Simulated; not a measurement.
# SrBi2O6, PBE: a self-consistent calculation at fixed positions

Program: an electronic-structure code (development build), plane waves with its own PAW datasets. The cell is strained, with displaced atoms. It was generated, and needn't be a real material.

## Input

Lengths are in Å, energies in eV and positions fractional. Keys for the starting density, mixing and convergence are left out.

```yaml
crystal:
  lattice:
    - [2.818981, 4.966645, 0.063056]
    - [-2.767241, 4.936773, 0.006265]
    - [0.054734, 0.038573, 5.453676]
  atoms:
    - { symbol: Sr, position: [0.948412, 0.036902, 0.037742] }
    - { symbol: Bi, position: [0.318674, 0.354897, 0.500872] }
    - { symbol: Bi, position: [0.638357, 0.628615, 0.521263] }
    - { symbol: O, position: [0.601978, 0.363166, 0.316465] }
    - { symbol: O, position: [0.993641, 0.595539, 0.332602] }
    - { symbol: O, position: [0.354985, 0.980577, 0.257541] }
    - { symbol: O, position: [0.955438, 0.429813, 0.714877] }
    - { symbol: O, position: [0.366464, 0.625893, 0.733023] }
    - { symbol: O, position: [0.619685, 0.970814, 0.721352] }
kpoints:
  mp_grid: { grid: [4, 4, 4], shift: [0.5, 0.5, 0.5] }
magnetization:
  spin_polarized: false
scf:
  occupations: { method: fermi_dirac }
  lower_state_search: "off"
hamiltonian:
  pseudopotentials: { kind: paw }
  xc: pbe
basis:
  ecutwfc: 420
```

## Result

- Free energy: -31735.6534 eV per cell, -3526.1837 eV per atom (its zero depends on the PAW datasets)
- Energy extrapolated to zero smearing: -31735.6516 eV per cell
- Valence electrons: 76
- k-points at the start of the run: 32
- Spin: not polarised

Electrons near each atom are the smooth valence density's integral over a sphere (radii in Å: Sr 1.40, Bi 1.40, O 0.95). The spheres may overlap, only waves up to 11 Å⁻¹ are summed, and the values aren't ionic charges.

| Atom | Electrons |
|---|---|
| Sr 1 | 7.97 |
| Bi 2 | 13.37 |
| Bi 3 | 13.55 |
| O 4 | 5.86 |
| O 5 | 5.76 |
| O 6 | 5.50 |
| O 7 | 5.74 |
| O 8 | 5.74 |
| O 9 | 5.53 |

Long-wave Fourier components of the smooth valence density, as its integral over the cell times exp(-iG·r), in electrons:

| h k l | d, Å | Re | Im |
|---|---|---|---|
| 0 0 1 | 5.452 | -24.2 | 0.87 |
| 1 1 0 | 4.951 | -4.90 | -1.61 |
| 1 0 0 | 4.886 | -9.86 | 0.93 |
| 0 1 0 | 4.843 | -13.6 | -0.13 |
| 1 1 1 | 3.691 | 12.7 | -2.52 |
| 1 0 1 | 3.684 | 11.7 | -0.40 |
| 1 1 -1 | 3.640 | 11.3 | 2.59 |
| 0 1 -1 | 3.640 | 24.7 | 3.11 |
| 0 1 1 | 3.602 | 16.9 | -4.16 |
| 1 0 -1 | 3.595 | 16.5 | 3.36 |
| 2 1 0 | 2.855 | 3.95 | 3.03 |
| 1 2 0 | 2.829 | 9.72 | -0.67 |
| 1 -1 0 | 2.793 | 4.61 | 1.93 |
| 0 0 2 | 2.726 | -3.35 | -0.86 |

This state isn't known to be the ground state.
